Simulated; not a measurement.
# FeS2Pr, a composed functional: a self-consistent calculation at fixed positions

Program: an electronic-structure code (development build), plane waves with its own PAW datasets. The cell is a known structure type with other elements put in, at an estimated volume. It was generated, and needn't be a real material.

## Input

Lengths are in Å, energies in eV and positions fractional. Keys for the starting density, mixing and convergence are left out.

```yaml
crystal:
  lattice:
    - [1.86695748, 3.23366307, 0.0]
    - [-1.86695748, 3.23366307, 0.0]
    - [0.0, 0.0, 6.67970307]
  atoms:
    - { symbol: Fe, position: [0.0, 0.0, 0.0], spin: 4.0 }
    - { symbol: S, position: [0.33333, 0.33334, 0.238] }
    - { symbol: S, position: [0.66667, 0.66666, 0.762] }
    - { symbol: Pr, position: [0.0, 0.0, 0.5], spin: -2.0 }
kpoints:
  mp_grid: { grid: [6, 6, 3], shift: [0, 0, 0] }
magnetization:
  spin_polarized: true
scf:
  occupations: { method: fermi_dirac, width: 0.0574 }
hamiltonian:
  pseudopotentials: { kind: paw }
  xc: { preset: r2scan0, exx: 0.16 }
basis:
  ecutwfc: 500
```

## Result

- Free energy: -13249.2411 eV per cell, -3312.3103 eV per atom (its zero depends on the PAW datasets)
- Energy extrapolated to zero smearing: -13249.2403 eV per cell
- Valence electrons: 41
- k-points at the start of the run: 17
- Spin: collinear
- Total spin moment of the cell: about 1.1 μB

Electrons near each atom are the smooth valence density's integral over a sphere (radii in Å: Fe 1.40, S 1.32, Pr 1.40). The spheres may overlap, only waves up to 11 Å⁻¹ are summed, and the values aren't ionic charges. The spin moments are the program's own, from other spheres that don't overlap.

| Atom | Electrons | Spin moment, μB |
|---|---|---|
| Fe 1 | 14.94 | 3.42 |
| S 2 | 5.49 | 0.05 |
| S 3 | 5.49 | 0.05 |
| Pr 4 | 10.54 | -2.10 |

Long-wave Fourier components of the smooth valence density, as its integral over the cell times exp(-iG·r), in electrons:

| h k l | d, Å | Re | Im |
|---|---|---|---|
| 0 0 1 | 6.680 | 4.85 | 0.00 |
| 0 0 2 | 3.340 | 12.1 | 0.00 |
| 0 1 0 | 3.234 | 15.0 | 0.00 |
| 1 0 0 | 3.234 | 15.0 | 0.00 |
| 1 1 0 | 3.234 | 15.0 | 0.00 |
| 0 1 1 | 2.910 | 1.29 | 0.00 |
| 0 1 -1 | 2.910 | 9.94 | 0.00 |
| 1 0 1 | 2.910 | 1.21 | 0.00 |
| 1 0 -1 | 2.910 | 9.99 | 0.00 |
| 1 1 1 | 2.910 | 9.99 | 0.00 |
| 1 1 -1 | 2.910 | 1.21 | 0.00 |
| 0 1 2 | 2.323 | 14.5 | 0.00 |
| 0 1 -2 | 2.323 | 14.8 | 0.00 |
| 1 0 2 | 2.323 | 14.3 | 0.00 |

This state isn't known to be the ground state. A hybrid can settle in a wrong state on a partly filled d or f shell, so these values are doubtful.
